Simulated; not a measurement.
# Ge2Tm2Ag2, a composed functional: a self-consistent calculation at fixed positions

Program: an electronic-structure code (development build), plane waves with its own PAW datasets. The cell is a known structure type with other elements put in, at an estimated volume. It was generated, and needn't be a real material.

## Input

Lengths are in Å, energies in eV and positions fractional. Keys for the starting density, mixing and convergence are left out.

```yaml
crystal:
  lattice:
    - [4.302913, 0.0, 0.0]
    - [-2.151457, 3.726433, 0.0]
    - [0.0, 0.0, 7.465044]
  atoms:
    - { symbol: Ge, position: [0.3333, 0.6667, 0.75] }
    - { symbol: Ge, position: [0.6666, 0.3333, 0.25] }
    - { symbol: Tm, position: [0.0, 0.0, 0.0] }
    - { symbol: Tm, position: [0.0, 0.0, 0.5] }
    - { symbol: Ag, position: [0.3333, 0.6667, 0.25] }
    - { symbol: Ag, position: [0.6666, 0.3333, 0.75] }
kpoints:
  mp_grid: { grid: [3, 3, 1], shift: [0, 0, 0] }
magnetization:
  spin_polarized: false
scf:
  occupations: { method: fermi_dirac }
hamiltonian:
  pseudopotentials: { kind: paw }
  xc:
    exchange: pbe
    correlation: pbe
    exx: { coeff: 0.106, omega: 0.127 }
basis:
  ecutwfc: 420
```

## Result

The hybrid ran on the mesh above. Its free energy and density were then corrected to a 5×5×3 mesh, by adding the change that a PBE run showed between the two meshes.

- Free energy: -49596.9228 eV per cell, -8266.1538 eV per atom (its zero depends on the PAW datasets)
- Valence electrons: 112
- k-points at the start of the run: 4
- Spin: not polarised

Electrons near each atom are the smooth valence density's integral over a sphere (radii in Å: Ge 1.40, Tm 1.40, Ag 1.40). The spheres may overlap, only waves up to 11 Å⁻¹ are summed, and the values aren't ionic charges.

| Atom | Electrons |
|---|---|
| Ge 1 | 13.15 |
| Ge 2 | 13.15 |
| Tm 3 | 20.83 |
| Tm 4 | 20.83 |
| Ag 5 | 18.42 |
| Ag 6 | 18.42 |

Long-wave Fourier components of the smooth valence density, as the integral over the cell of the density times exp(-iG·r), in electrons:

| h k l | d, Å | Re | Im |
|---|---|---|---|
| 0 0 2 | 3.732 | -15.3 | 0.00 |
| 0 1 0 | 3.726 | 9.85 | 0.00 |
| 1 -1 0 | 3.726 | 9.83 | -0.01 |
| 1 0 0 | 3.726 | 9.83 | -0.01 |
| 0 1 1 | 3.334 | 5.63 | 0.00 |
| 0 1 -1 | 3.334 | -5.63 | 0.00 |
| 1 -1 1 | 3.334 | 5.63 | 0.00 |
| 1 -1 -1 | 3.334 | -5.63 | 0.00 |
| 1 0 1 | 3.334 | -5.63 | 0.00 |
| 1 0 -1 | 3.334 | 5.63 | 0.00 |
| 0 1 2 | 2.637 | 49.4 | 0.00 |
| 0 1 -2 | 2.637 | 49.4 | 0.00 |
| 1 0 2 | 2.637 | 49.4 | 0.01 |
| 1 0 -2 | 2.637 | 49.4 | 0.01 |

A later search on this cell and these settings reached a state 85 meV per atom lower, so the state above isn't the ground state. Spin polarisation was switched off, and a magnetic state may lie much lower.
